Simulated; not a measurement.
# C2Hf2, PBE: a self-consistent calculation at fixed positions

Program: an electronic-structure code (development build), plane waves with its own PAW datasets. The cell is strained, with displaced atoms. It was generated, and needn't be a real material.

## Input

Lengths are in Å, energies in eV and positions fractional. Keys for the starting density, mixing and convergence are left out.

```yaml
crystal:
  lattice:
    - [-4.472556, 2.294508, 2.222378]
    - [2.272458, 0.00169, 2.293047]
    - [2.258352, 2.322861, 0.015796]
  atoms:
    - { symbol: C, position: [0.001192, 0.007357, 0.98471] }
    - { symbol: C, position: [0.506312, 0.502138, 0.498436] }
    - { symbol: Hf, position: [0.247851, 0.752255, 0.752556] }
    - { symbol: Hf, position: [0.753411, 0.243658, 0.246312] }
kpoints:
  mp_grid: { grid: [4, 6, 6], shift: [0.5, 0.5, 0.5] }
magnetization:
  spin_polarized: false
scf:
  occupations: { method: fermi_dirac }
  lower_state_search: "off"
hamiltonian:
  pseudopotentials: { kind: paw }
  xc: pbe
basis:
  ecutwfc: 420
```

## Result

- Free energy: -31948.0750 eV per cell, -7987.0188 eV per atom (its zero depends on the PAW datasets)
- Energy extrapolated to zero smearing: -31948.0664 eV per cell
- Valence electrons: 60
- k-points at the start of the run: 72
- Spin: not polarised

Electrons near each atom are the smooth valence density's integral over a sphere (radii in Å: C 1.06, Hf 1.40). The spheres may overlap, only waves up to 11 Å⁻¹ are summed, and the values aren't ionic charges.

| Atom | Electrons |
|---|---|
| C 1 | 4.01 |
| C 2 | 3.97 |
| Hf 3 | 24.43 |
| Hf 4 | 24.47 |

Long-wave Fourier components of the smooth valence density, as its integral over the cell times exp(-iG·r), in electrons:

| h k l | d, Å | Re | Im |
|---|---|---|---|
| 1 0 0 | 5.208 | 0.78 | 0.11 |
| 0 0 1 | 2.784 | 0.65 | 0.20 |
| 0 1 0 | 2.758 | 0.90 | -0.07 |
| 1 -1 -1 | 2.741 | -2.10 | -0.01 |
| 0 1 1 | 2.650 | -27.6 | -0.42 |
| 1 -1 0 | 2.647 | -27.6 | 0.56 |
| 1 0 -1 | 2.624 | -27.5 | -0.09 |
| 2 0 0 | 2.604 | -27.3 | 0.05 |
| 1 0 1 | 2.315 | 31.8 | 0.10 |
| 1 1 0 | 2.271 | 31.1 | 0.06 |
| 2 -1 -1 | 2.251 | 30.7 | -0.91 |
| 1 1 1 | 2.106 | 0.76 | 0.13 |
| 2 -1 0 | 2.095 | -1.58 | 0.17 |
| 2 0 -1 | 2.062 | -1.37 | -0.02 |

This state isn't known to be the ground state.
